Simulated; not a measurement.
# Si2V2Fe4, r2SCAN: a self-consistent calculation at fixed positions

Program: an electronic-structure code (development build), plane waves with its own PAW datasets. The cell is a crystal's, with a point defect. It was generated, and needn't be a real material.

## Input

Lengths are in Å, energies in eV and positions fractional. Keys for the starting density, mixing and convergence are left out.

```yaml
crystal:
  lattice:
    - [-2.825558, 5.629368, 2.809887]
    - [2.841195, 0.009747, 2.80603]
    - [2.865131, 2.841565, -0.014189]
  atoms:
    - { symbol: Si, position: [0.295409, 0.799585, 0.410723] }
    - { symbol: V, position: [0.778125, 0.286007, 0.491424], spin: 2.0 }
    - { symbol: Fe, position: [0.133918, 0.467893, 0.195836], spin: 4.0 }
    - { symbol: Fe, position: [0.635459, 0.848643, 0.236927], spin: 4.0 }
    - { symbol: Fe, position: [0.352648, 0.039333, 0.808517], spin: 4.0 }
    - { symbol: Fe, position: [0.830403, 0.656409, 0.768515], spin: 4.0 }
    - { symbol: V, position: [0.998138, 0.028557, 0.945392], spin: 2.0 }
    - { symbol: Si, position: [0.495786, 0.445364, 0.950465] }
kpoints:
  mp_grid: { grid: [3, 5, 6], shift: [0.5, 0.5, 0.5] }
magnetization:
  spin_polarized: true
scf:
  occupations: { method: fermi_dirac }
hamiltonian:
  pseudopotentials: { kind: paw }
  xc: r2scan
basis:
  ecutwfc: 500
```

## Result

- Free energy: -25053.9152 eV per cell, -3131.7394 eV per atom (its zero depends on the PAW datasets)
- Energy extrapolated to zero smearing: -25053.8102 eV per cell
- Valence electrons: 98
- k-points at the start of the run: 45
- Spin: collinear
- Total spin moment of the cell: about 3.9 μB

Electrons near each atom are the smooth valence density's integral over a sphere (radii in Å: Si 1.40, V 1.40, Fe 1.40). The spheres may overlap, only waves up to 11 Å⁻¹ are summed, and the values aren't ionic charges. The spin moments are the program's own, from other spheres that don't overlap.

| Atom | Electrons | Spin moment, μB |
|---|---|---|
| Si 1 | 4.31 | -0.03 |
| V 2 | 12.94 | -0.61 |
| Fe 3 | 16.42 | 1.83 |
| Fe 4 | 16.54 | 1.16 |
| Fe 5 | 16.70 | 1.27 |
| Fe 6 | 16.47 | 1.43 |
| V 7 | 12.76 | -0.66 |
| Si 8 | 4.14 | -0.05 |

Long-wave Fourier components of the smooth valence density, as the integral over the cell of the density times exp(-iG·r), in electrons:

| h k l | d, Å | Re | Im |
|---|---|---|---|
| 1 0 0 | 6.513 | 8.16 | 9.86 |
| 0 1 1 | 3.433 | 10.2 | 16.9 |
| 1 0 1 | 3.425 | 4.76 | -10.2 |
| 0 1 0 | 3.394 | 6.24 | 5.26 |
| 0 0 1 | 3.290 | 10.5 | 2.04 |
| 1 1 1 | 3.268 | 4.76 | 5.39 |
| 2 0 0 | 3.256 | -12.0 | 1.99 |
| 1 -1 0 | 3.254 | -2.69 | 1.04 |
| 1 -1 -1 | 2.849 | -24.5 | -7.00 |
| 2 0 1 | 2.825 | -26.2 | -4.93 |
| 1 1 0 | 2.814 | -22.8 | -7.12 |
| 1 0 -1 | 2.611 | 6.07 | -12.5 |
| 2 -1 0 | 2.588 | 4.96 | 8.86 |
| 2 1 1 | 2.586 | 5.31 | -10.6 |

This state isn't known to be the ground state.
